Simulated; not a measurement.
# KCrSe2, r2SCAN with spin-orbit coupling: a self-consistent calculation at fixed positions

Program: an electronic-structure code (development build), plane waves with its own PAW datasets. The cell is a known structure type with other elements put in, then strained and with its atoms displaced. It was generated, and needn't be a real material.

## Input

Lengths are in Å, energies in eV and positions fractional. Keys for the starting density, mixing and convergence are left out.

```yaml
crystal:
  lattice:
    - [2.02587, 3.522539, -0.047404]
    - [-1.924547, 3.464039, -0.057097]
    - [-0.016256, -2.437905, 7.330582]
  atoms:
    - { symbol: K, position: [0.48079, 0.452194, 0.519545] }
    - { symbol: Cr, position: [0.015245, 0.964108, 0.988965], spin: 3, spin_axis: [-0.0021, -0.31557, 0.9489] }
    - { symbol: Se, position: [0.230256, 0.323042, 0.793356] }
    - { symbol: Se, position: [0.759319, 0.687196, 0.206657] }
kpoints:
  mp_grid: { grid: [5, 5, 3], shift: [0.0, 0.0, 0.0] }
magnetization:
  noncollinear: true
  spin_orbit: true
scf:
  occupations: { method: gaussian, width: 0.1725 }
hamiltonian:
  pseudopotentials: { kind: paw_fr }
  xc: r2scan
basis:
  ecutwfc: 500
```

## Result

- Free energy: -15877.0074 eV per cell, -3969.2518 eV per atom (its zero depends on the PAW datasets)
- Energy extrapolated to zero smearing: -15877.0071 eV per cell
- Valence electrons: 55
- k-points at the start of the run: 75
- Spin: spinor wavefunctions
- Total spin moment of the cell: about (0.0, -0.9, 2.9) μB

Electrons near each atom are the smooth valence density's integral over a sphere (radii in Å: K 1.40, Cr 1.40, Se 1.40). The spheres may overlap, only waves up to 11 Å⁻¹ are summed, and the values aren't ionic charges. The spin moments are the program's own, under a smooth weight round each atom that overlaps its neighbours', so an atom can show some of a neighbour's spin and they needn't add up to the total.

| Atom | Electrons | Spin moment (x, y, z), μB |
|---|---|---|
| K 1 | 7.90 | 0.00, 0.00, -0.01 |
| Cr 2 | 12.80 | -0.01, -0.95, 2.85 |
| Se 3 | 15.13 | 0.00, 0.03, -0.09 |
| Se 4 | 14.98 | 0.00, 0.05, -0.16 |

Long-wave Fourier components of the smooth valence density, as its integral over the cell times exp(-iG·r), in electrons:

| h k l | d, Å | Re | Im |
|---|---|---|---|
| 0 0 1 | 7.293 | 13.0 | 1.83 |
| 0 0 2 | 3.647 | -5.03 | 0.01 |
| 1 1 -1 | 3.464 | 6.73 | -2.31 |
| 1 0 0 | 3.433 | 6.58 | -1.59 |
| 0 1 0 | 3.345 | -5.33 | 0.86 |
| 1 0 -1 | 3.327 | -6.69 | -1.03 |
| 1 1 0 | 3.297 | -7.15 | 3.51 |
| 0 1 -1 | 3.260 | -8.15 | 4.52 |
| 1 1 -2 | 2.984 | 34.5 | 3.03 |
| 1 0 1 | 2.924 | 35.2 | 0.43 |
| 0 1 1 | 2.860 | 29.5 | 2.93 |
| 1 0 -2 | 2.738 | -7.95 | -4.08 |
| 0 1 -2 | 2.708 | 2.39 | -1.50 |
| 1 1 1 | 2.690 | -7.40 | 0.36 |

This state isn't known to be the ground state.
